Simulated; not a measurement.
# Se4In2Hg, PBE: a self-consistent calculation at fixed positions

Program: an electronic-structure code (development build), plane waves with its own PAW datasets. The cell is a known structure type with other elements put in, then strained and with its atoms displaced. It was generated, and needn't be a real material.

## Input

Lengths are in Å, energies in eV and positions fractional. Keys for the starting density, mixing and convergence are left out.

```yaml
crystal:
  lattice:
    - [-0.041639, 5.82668, 0.048072]
    - [5.925038, -0.041639, -0.12079]
    - [3.062468, 2.844457, -6.158698]
  atoms:
    - { symbol: Se, position: [0.356769, 0.40614, 0.730886] }
    - { symbol: Se, position: [0.613566, 0.09142, 0.261172] }
    - { symbol: Se, position: [0.899958, 0.867239, 0.743178] }
    - { symbol: Se, position: [0.129398, 0.659446, 0.256264] }
    - { symbol: In, position: [0.738237, 0.238336, 0.509439] }
    - { symbol: Hg, position: [0.995672, 0.008635, 0.990956] }
    - { symbol: In, position: [0.493198, 0.496258, 0.004048] }
kpoints:
  mp_grid: { grid: [4, 4, 3], shift: [0.5, 0.0, 0.5] }
magnetization:
  spin_polarized: false
scf:
  occupations: { method: fermi_dirac }
  lower_state_search: "off"
hamiltonian:
  pseudopotentials: { kind: paw }
  xc: pbe
basis:
  ecutwfc: 420
```

## Result

- Free energy: -46888.3172 eV per cell, -6698.3310 eV per atom (its zero depends on the PAW datasets)
- Energy extrapolated to zero smearing: -46888.3169 eV per cell
- Valence electrons: 110
- k-points at the start of the run: 24
- Spin: not polarised

Electrons near each atom are the smooth valence density's integral over a sphere (radii in Å: Se 1.40, In 1.40, Hg 1.40). The spheres may overlap, only waves up to 11 Å⁻¹ are summed, and the values aren't ionic charges.

| Atom | Electrons |
|---|---|
| Se 1 | 14.98 |
| Se 2 | 15.00 |
| Se 3 | 15.04 |
| Se 4 | 14.96 |
| In 5 | 11.40 |
| Hg 6 | 18.73 |
| In 7 | 11.40 |

Long-wave Fourier components of the smooth valence density, as the integral over the cell of the density times exp(-iG·r), in electrons:

| h k l | d, Å | Re | Im |
|---|---|---|---|
| 0 0 1 | 6.118 | 13.6 | 1.27 |
| 0 1 1 | 5.415 | 8.32 | 4.80 |
| 1 0 0 | 5.292 | 7.28 | 6.70 |
| 0 1 0 | 5.248 | 9.08 | -4.82 |
| 1 0 1 | 5.228 | 9.00 | -4.87 |
| 1 -1 0 | 4.181 | 14.7 | 2.10 |
| 1 1 1 | 4.125 | 14.5 | -0.53 |
| 1 -1 -1 | 3.517 | 32.2 | -45.7 |
| 1 1 2 | 3.447 | 30.1 | -44.9 |
| 0 1 2 | 3.423 | 2.55 | -10.5 |
| 1 1 0 | 3.394 | 32.0 | 47.4 |
| 1 -1 1 | 3.390 | 27.8 | 46.7 |
| 1 0 -1 | 3.366 | 5.93 | -11.4 |
| 1 0 2 | 3.317 | 2.04 | 13.1 |

This state isn't known to be the ground state.
